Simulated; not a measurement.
# Pt, r2SCAN: a self-consistent calculation at fixed positions

Program: an electronic-structure code (development build), plane waves with its own PAW datasets. The system is an isolated atom, molecule or cluster in a periodic box.

## Input

Lengths are in Å, energies in eV and positions fractional. Keys for the starting density, mixing and convergence are left out.

```yaml
crystal:
  lattice:
    - [9.05474, 0.0, 0.0]
    - [0.0, 8.358616, 0.0]
    - [0.0, 0.0, 11.41009]
  atoms:
    - { symbol: Pt, position: [0.83845, 0.299198, 0.511488] }
kpoints:
  mp_grid: { grid: [1, 1, 1], shift: [0.0, 0.0, 0.0] }
magnetization:
  spin_polarized: false
scf:
  occupations: { method: fermi_dirac }
  lower_state_search: "off"
hamiltonian:
  pseudopotentials: { kind: paw }
  xc: r2scan
basis:
  ecutwfc: 500
```

## Result

- Free energy: -12530.5100 eV per cell, -12530.5100 eV per atom (its zero depends on the PAW datasets)
- Energy extrapolated to zero smearing: -12530.3322 eV per cell
- Valence electrons: 18
- k-points at the start of the run: 1
- Spin: not polarised

Electrons near each atom are the smooth valence density's integral over a sphere (radii in Å: Pt 1.40). The spheres may overlap, only waves up to 11 Å⁻¹ are summed, and the values aren't ionic charges.

| Atom | Electrons |
|---|---|
| Pt 1 | 16.55 |

Long-wave Fourier components of the smooth valence density, as its integral over the cell times exp(-iG·r), in electrons:

| h k l | d, Å | Re | Im |
|---|---|---|---|
| 0 0 1 | 11.410 | -17.3 | 1.25 |
| 1 0 0 | 9.055 | 8.93 | 14.4 |
| 0 1 0 | 8.359 | -5.10 | -16.0 |
| 1 0 1 | 7.093 | -9.58 | -13.2 |
| 1 0 -1 | 7.093 | -7.58 | -14.4 |
| 0 1 1 | 6.743 | 6.01 | 15.0 |
| 0 1 -1 | 6.743 | 3.79 | 15.7 |
| 1 1 0 | 6.142 | 10.2 | -12.0 |
| 1 -1 0 | 6.142 | -15.3 | 3.86 |
| 0 0 2 | 5.705 | 15.3 | -2.23 |
| 1 1 1 | 5.408 | -9.02 | 12.3 |
| 1 1 -1 | 5.408 | -10.7 | 10.9 |
| 1 -1 1 | 5.408 | 14.5 | -4.78 |
| 1 -1 -1 | 5.408 | 15.0 | -2.65 |

This state isn't known to be the ground state.
